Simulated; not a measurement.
# Ba2Nb2S6, PBEsol: a self-consistent calculation at fixed positions

Program: an electronic-structure code (development build), plane waves with its own PAW datasets. The cell is a known structure type with other elements put in, at an estimated volume. It was generated, and needn't be a real material.

## Input

Lengths are in Å, energies in eV and positions fractional. Keys for the starting density, mixing and convergence are left out.

```yaml
crystal:
  lattice:
    - [6.825082, 0.0, 0.0]
    - [-3.412541, 5.910696, 0.0]
    - [0.0, 0.0, 5.707231]
  atoms:
    - { symbol: Ba, position: [0.3333, 0.6667, 0.75] }
    - { symbol: Ba, position: [0.6666, 0.3333, 0.25] }
    - { symbol: Nb, position: [0.0, 0.0, 0.0] }
    - { symbol: Nb, position: [0.0, 0.0, 0.5] }
    - { symbol: S, position: [0.16531, 0.33062, 0.25] }
    - { symbol: S, position: [0.83469, 0.16531, 0.75] }
    - { symbol: S, position: [0.66938, 0.83469, 0.25] }
    - { symbol: S, position: [0.83469, 0.66938, 0.75] }
    - { symbol: S, position: [0.16531, 0.83469, 0.25] }
    - { symbol: S, position: [0.33062, 0.16531, 0.75] }
kpoints:
  mp_grid: { grid: [3, 3, 3], shift: [0.0, 0.0, 0.0] }
magnetization:
  spin_polarized: false
scf:
  occupations: { method: fermi_dirac }
  lower_state_search: "off"
hamiltonian:
  pseudopotentials: { kind: paw }
  xc: pbesol
basis:
  ecutwfc: 420
```

## Result

- Free energy: -26040.7390 eV per cell, -2604.0739 eV per atom (its zero depends on the PAW datasets)
- Energy extrapolated to zero smearing: -26040.6858 eV per cell
- Valence electrons: 82
- k-points at the start of the run: 8
- Spin: not polarised

Electrons near each atom are the smooth valence density's integral over a sphere (radii in Å: Ba 1.40, Nb 1.40, S 1.32). The spheres may overlap, only waves up to 11 Å⁻¹ are summed, and the values aren't ionic charges.

| Atom | Electrons |
|---|---|
| Ba 1 | 7.30 |
| Ba 2 | 7.30 |
| Nb 3 | 11.68 |
| Nb 4 | 11.68 |
| S 5 | 5.46 |
| S 6 | 5.46 |
| S 7 | 5.46 |
| S 8 | 5.46 |
| S 9 | 5.46 |
| S 10 | 5.46 |

Long-wave Fourier components of the smooth valence density, as its integral over the cell times exp(-iG·r), in electrons:

| h k l | d, Å | Re | Im |
|---|---|---|---|
| 0 1 0 | 5.911 | 19.4 | 0.00 |
| 1 0 0 | 5.911 | 19.4 | 0.00 |
| 1 -1 0 | 5.911 | 19.4 | 0.00 |
| 0 1 1 | 4.106 | -2.48 | 0.00 |
| 0 1 -1 | 4.106 | 2.48 | 0.00 |
| 1 0 1 | 4.106 | 2.47 | 0.00 |
| 1 0 -1 | 4.106 | -2.47 | 0.00 |
| 1 -1 1 | 4.106 | -2.47 | 0.00 |
| 1 -1 -1 | 4.106 | 2.47 | 0.00 |
| 1 1 0 | 3.413 | 17.2 | 0.00 |
| 1 -2 0 | 3.413 | 17.2 | 0.00 |
| 2 -1 0 | 3.413 | 17.2 | 0.01 |
| 0 2 0 | 2.955 | 2.26 | 0.00 |
| 2 0 0 | 2.955 | 2.26 | 0.00 |

This state isn't known to be the ground state.
